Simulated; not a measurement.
# Mo2ORb2, r2SCAN: a self-consistent calculation at fixed positions

Program: an electronic-structure code (development build), plane waves with its own PAW datasets. The cell is a known structure type with other elements put in, at an estimated volume. It was generated, and needn't be a real material.

## Input

Lengths are in Å, energies in eV and positions fractional. Keys for the starting density, mixing and convergence are left out.

```yaml
crystal:
  lattice:
    - [0.0, 0.0, 3.489221]
    - [4.730578, -3.513185, 1.74461]
    - [4.730578, 3.513185, -1.74461]
  atoms:
    - { symbol: Mo, position: [0.705, 0.795, 0.205] }
    - { symbol: Mo, position: [0.295, 0.205, 0.795] }
    - { symbol: O, position: [0.0, 0.0, 0.0] }
    - { symbol: Rb, position: [0.5, 0.685, 0.685] }
    - { symbol: Rb, position: [0.5, 0.315, 0.315] }
kpoints:
  mp_grid: { grid: [6, 3, 3], shift: [0.5, 0.0, 0.0] }
magnetization:
  spin_polarized: false
scf:
  occupations: { method: fermi_dirac }
  lower_state_search: "off"
hamiltonian:
  pseudopotentials: { kind: paw }
  xc: r2scan
basis:
  ecutwfc: 500
```

## Result

- Free energy: -17049.5228 eV per cell, -3409.9046 eV per atom (its zero depends on the PAW datasets)
- Energy extrapolated to zero smearing: -17049.3839 eV per cell
- Valence electrons: 52
- k-points at the start of the run: 18
- Spin: not polarised

Electrons near each atom are the smooth valence density's integral over a sphere (radii in Å: Mo 1.40, O 0.95, Rb 1.40). The spheres may overlap, only waves up to 11 Å⁻¹ are summed, and the values aren't ionic charges.

| Atom | Electrons |
|---|---|
| Mo 1 | 12.41 |
| Mo 2 | 12.41 |
| O 3 | 5.56 |
| Rb 4 | 7.59 |
| Rb 5 | 7.59 |

Long-wave Fourier components of the smooth valence density, as its integral over the cell times exp(-iG·r), in electrons:

| h k l | d, Å | Re | Im |
|---|---|---|---|
| 0 1 0 | 5.641 | 6.46 | 0.00 |
| 0 0 1 | 5.641 | 6.46 | 0.00 |
| 0 1 1 | 4.731 | 18.2 | 0.00 |
| 0 1 -1 | 3.513 | -0.35 | 0.00 |
| 1 0 -1 | 3.274 | -8.62 | 0.00 |
| 1 1 0 | 3.274 | -8.62 | 0.00 |
| 1 0 0 | 3.125 | -8.77 | 0.00 |
| 1 1 -1 | 3.125 | -8.77 | 0.00 |
| 0 2 1 | 2.877 | 15.6 | 0.00 |
| 0 1 2 | 2.877 | 15.6 | 0.00 |
| 0 2 0 | 2.821 | -13.0 | 0.00 |
| 0 0 2 | 2.821 | -13.0 | 0.00 |
| 1 2 0 | 2.607 | 4.94 | 0.00 |
| 1 0 -2 | 2.607 | 4.94 | 0.00 |

This state isn't known to be the ground state.
